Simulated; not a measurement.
# Nd2Si2Ru2, PBE with spin-orbit coupling: a self-consistent calculation at fixed positions

Program: an electronic-structure code (development build), plane waves with its own PAW datasets. The cell matches entry 1536462 of the Crystallography Open Database, at 0.985 times its volume per atom.

## Input

Lengths are in Å, energies in eV and positions fractional. Keys for the starting density, mixing and convergence are left out.

```yaml
crystal:
  lattice:
    - [4.17575036, 0.0, 0.0]
    - [0.0, 4.17575036, 0.0]
    - [0.0, 0.0, 6.77253578]
  atoms:
    - { symbol: Nd, position: [0.25, 0.25, 0.679], spin: 3, spin_axis: [0.32985, 0.15661, -0.93095] }
    - { symbol: Nd, position: [0.75, 0.75, 0.321], spin: 3, spin_axis: [0.32985, 0.15661, -0.93095] }
    - { symbol: Si, position: [0.25, 0.25, 0.175] }
    - { symbol: Si, position: [0.75, 0.75, 0.825] }
    - { symbol: Ru, position: [0.75, 0.25, 0.0], spin: 2, spin_axis: [0.32985, 0.15661, -0.93095] }
    - { symbol: Ru, position: [0.25, 0.75, 0.0], spin: 2, spin_axis: [0.32985, 0.15661, -0.93095] }
kpoints:
  mp_grid: { grid: [4, 4, 3], shift: [0.5, 0.5, 0.0] }
magnetization:
  noncollinear: true
  spin_orbit: true
scf:
  occupations: { method: fermi_dirac }
hamiltonian:
  pseudopotentials: { kind: paw_fr }
  xc: pbe
basis:
  ecutwfc: 420
```

## Result

- Free energy: -27712.9534 eV per cell, -4618.8256 eV per atom (its zero depends on the PAW datasets)
- Energy extrapolated to zero smearing: -27712.7799 eV per cell
- Valence electrons: 68
- k-points at the start of the run: 24
- Spin: spinor wavefunctions
- Total spin moment of the cell: about (4.9, 4.9, 0.0) μB

Electrons near each atom are the smooth valence density's integral over a sphere (radii in Å: Nd 1.40, Si 1.40, Ru 1.40). The spheres may overlap, only waves up to 11 Å⁻¹ are summed, and the values aren't ionic charges. The spin moments are the program's own, under a smooth weight round each atom that overlaps its neighbours', so an atom can show some of a neighbour's spin and they needn't add up to the total.

| Atom | Electrons | Spin moment (x, y, z), μB |
|---|---|---|
| Nd 1 | 11.64 | 2.12, 2.10, 0.01 |
| Nd 2 | 11.64 | 2.12, 2.10, 0.01 |
| Si 3 | 3.88 | 0.00, 0.00, 0.00 |
| Si 4 | 3.88 | 0.00, 0.00, 0.00 |
| Ru 5 | 15.54 | -0.04, -0.04, 0.00 |
| Ru 6 | 15.54 | -0.04, -0.04, 0.00 |

Long-wave Fourier components of the smooth valence density, as its integral over the cell times exp(-iG·r), in electrons:

| h k l | d, Å | Re | Im |
|---|---|---|---|
| 0 0 1 | 6.772 | 21.6 | 0.00 |
| 0 1 1 | 3.554 | 11.4 | 0.00 |
| 0 1 -1 | 3.554 | -11.4 | 0.00 |
| 1 0 1 | 3.554 | 11.4 | 0.00 |
| 1 0 -1 | 3.554 | -11.4 | 0.00 |
| 0 0 2 | 3.386 | 9.95 | 0.00 |
| 1 1 0 | 2.953 | 4.05 | 0.00 |
| 1 -1 0 | 2.953 | -4.06 | 0.00 |
| 1 1 1 | 2.707 | 21.8 | 0.00 |
| 1 1 -1 | 2.707 | 21.8 | 0.00 |
| 1 -1 1 | 2.707 | -21.8 | 0.00 |
| 1 -1 -1 | 2.707 | -21.8 | 0.00 |
| 0 1 2 | 2.630 | -9.58 | 0.00 |
| 0 1 -2 | 2.630 | 9.58 | 0.00 |

This state isn't known to be the ground state. An open f shell has many self-consistent states, and a run often ends in a higher one.
